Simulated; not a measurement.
# Na8O6Co2, a composed functional +U: a self-consistent calculation at fixed positions

Program: an electronic-structure code (development build), plane waves with its own PAW datasets. The cell is strained, with displaced atoms. It was generated, and needn't be a real material.

## Input

Lengths are in Å, energies in eV and positions fractional. Keys for the starting density, mixing and convergence are left out.

```yaml
crystal:
  lattice:
    - [0.033499, 5.882946, -0.0723]
    - [5.724649, -2.909445, 0.071599]
    - [3.400768, 0.112671, -7.623351]
  atoms:
    - { symbol: Na, position: [0.308492, 0.304665, 0.474648] }
    - { symbol: Na, position: [0.002627, 0.320187, 0.000351] }
    - { symbol: O, position: [0.326501, 0.697126, 0.842753] }
    - { symbol: O, position: [0.344495, 0.683269, 0.38089] }
    - { symbol: Na, position: [0.916679, 0.541909, 0.340118] }
    - { symbol: Na, position: [0.614544, 0.571582, 0.850098] }
    - { symbol: Co, position: [0.714963, 0.038377, 0.703272] }
    - { symbol: Co, position: [0.361823, 0.017357, 0.208645] }
    - { symbol: O, position: [0.918171, 0.955572, 0.636044] }
    - { symbol: O, position: [0.020251, 0.931155, 0.143616] }
    - { symbol: Na, position: [0.775389, 0.87646, 0.418096] }
    - { symbol: Na, position: [0.07758, 0.813984, 0.941623] }
    - { symbol: O, position: [0.680871, 0.302092, 0.648692] }
    - { symbol: O, position: [0.628044, 0.347134, 0.131012] }
    - { symbol: Na, position: [0.137418, 0.686321, 0.593388] }
    - { symbol: Na, position: [0.567503, 0.695554, 0.098261] }
kpoints:
  mp_grid: { grid: [4, 4, 3], shift: [0.5, 0.5, 0.5] }
magnetization:
  spin_polarized: false
scf:
  occupations: { method: fermi_dirac }
  lower_state_search: "off"
hamiltonian:
  pseudopotentials: { kind: paw }
  xc:
    exchange: { pbe: { weight: 1.0, kappa: 1.255, mu: 0.1984 } }
    correlation: { pbe: { weight: 1.0, beta: 0.0394 } }
  hubbard:
    projectors: all-electron-ortho-atomic
    sites: [{ species: Co, l: d, u: 7.63, j: 0.6 }]
basis:
  ecutwfc: 420
```

## Result

- Free energy: -25564.2209 eV per cell, -1597.7638 eV per atom (its zero depends on the PAW datasets)
- Energy extrapolated to zero smearing: -25564.1316 eV per cell
- Valence electrons: 142
- k-points at the start of the run: 24
- Spin: not polarised

Electrons near each atom are the smooth valence density's integral over a sphere (radii in Å: Na 1.40, O 0.95, Co 1.39). The spheres may overlap, only waves up to 11 Å⁻¹ are summed, and the values aren't ionic charges.

| Atom | Electrons |
|---|---|
| Na 1 | 8.38 |
| Na 2 | 8.37 |
| O 3 | 5.57 |
| O 4 | 5.61 |
| Na 5 | 8.43 |
| Na 6 | 8.54 |
| Co 7 | 17.80 |
| Co 8 | 16.81 |
| O 9 | 5.75 |
| O 10 | 5.61 |
| Na 11 | 8.43 |
| Na 12 | 8.51 |
| O 13 | 5.63 |
| O 14 | 5.61 |
| Na 15 | 8.43 |
| Na 16 | 8.35 |

Eigenvalues of the Hubbard occupation matrices (for one spin):

- Co 7 3d: 0.32 0.49 0.95 0.99 0.99
- Co 8 3d: 0.16 0.70 0.98 0.99 0.99

Long-wave Fourier components of the smooth valence density, as its integral over the cell times exp(-iG·r), in electrons:

| h k l | d, Å | Re | Im |
|---|---|---|---|
| 0 0 1 | 7.643 | -0.29 | -2.18 |
| 0 1 1 | 5.480 | -2.87 | 3.00 |
| 0 1 0 | 5.258 | 13.5 | 17.8 |
| 1 0 0 | 5.134 | -2.67 | 7.45 |
| 1 -1 0 | 5.132 | -6.74 | -1.87 |
| 1 0 1 | 4.769 | -22.0 | 1.74 |
| 1 -1 -1 | 4.653 | 24.2 | -5.47 |
| 1 -1 1 | 3.953 | -19.5 | -10.3 |
| 0 1 2 | 3.932 | -37.8 | -24.3 |
| 1 0 -1 | 3.888 | 15.5 | -8.08 |
| 0 0 2 | 3.821 | -5.76 | -11.7 |
| 0 1 -1 | 3.694 | -3.90 | 3.26 |
| 1 0 2 | 3.445 | 26.8 | -7.66 |
| 1 -1 -2 | 3.359 | 22.6 | 0.30 |

This state isn't known to be the ground state.
